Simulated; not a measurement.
# Ni2YbSi2, PBE0: a self-consistent calculation at fixed positions

Program: an electronic-structure code (development build), plane waves with its own PAW datasets. The cell is a known structure type with other elements put in, at an estimated volume. It was generated, and needn't be a real material.

## Input

Lengths are in Å, energies in eV and positions fractional. Keys for the starting density, mixing and convergence are left out.

```yaml
crystal:
  lattice:
    - [0.0, 3.840114, 0.0]
    - [3.840114, 0.0, 0.0]
    - [1.920057, 1.920057, -4.557506]
  atoms:
    - { symbol: Ni, position: [0.75, 0.25, 0.5] }
    - { symbol: Ni, position: [0.25, 0.75, 0.5] }
    - { symbol: Yb, position: [0.0, 0.0, 0.0] }
    - { symbol: Si, position: [0.371, 0.371, 0.258] }
    - { symbol: Si, position: [0.629, 0.629, 0.742] }
kpoints:
  mp_grid: { grid: [3, 3, 3], shift: [0, 0, 0] }
magnetization:
  spin_polarized: false
scf:
  occupations: { method: fermi_dirac, width: 0.1234 }
hamiltonian:
  pseudopotentials: { kind: paw }
  xc: pbe0
basis:
  ecutwfc: 420
```

## Result

The hybrid ran on the mesh above. Its free energy and density were then corrected to a 5×5×4 mesh, by adding the change that a PBE run showed between the two meshes.

- Free energy: -26743.0274 eV per cell, -5348.6055 eV per atom (its zero depends on the PAW datasets)
- Valence electrons: 68
- k-points at the start of the run: 6
- Spin: not polarised

Electrons near each atom are the smooth valence density's integral over a sphere (radii in Å: Ni 1.38, Yb 1.40, Si 1.40). The spheres may overlap, only waves up to 11 Å⁻¹ are summed, and the values aren't ionic charges.

| Atom | Electrons |
|---|---|
| Ni 1 | 18.41 |
| Ni 2 | 18.41 |
| Yb 3 | 22.32 |
| Si 4 | 4.10 |
| Si 5 | 4.10 |

Long-wave Fourier components of the smooth valence density, as its integral over the cell times exp(-iG·r), in electrons:

| h k l | d, Å | Re | Im |
|---|---|---|---|
| 0 0 1 | 4.558 | -12.0 | 0.00 |
| 0 1 0 | 3.539 | 15.8 | 0.00 |
| 0 1 1 | 3.539 | 15.8 | 0.00 |
| 1 0 0 | 3.539 | 15.8 | 0.00 |
| 1 0 1 | 3.539 | 15.8 | 0.00 |
| 1 1 1 | 2.715 | -8.98 | 0.00 |
| 1 -1 0 | 2.715 | -8.98 | 0.00 |
| 0 1 2 | 2.383 | 14.7 | 0.00 |
| 0 1 -1 | 2.383 | 14.7 | 0.00 |
| 1 0 2 | 2.383 | 14.7 | 0.00 |
| 1 0 -1 | 2.383 | 14.7 | 0.00 |
| 1 1 0 | 2.333 | 37.4 | 0.00 |
| 1 -1 1 | 2.333 | 37.4 | 0.00 |
| 1 -1 -1 | 2.333 | 37.4 | 0.00 |

This state isn't known to be the ground state.
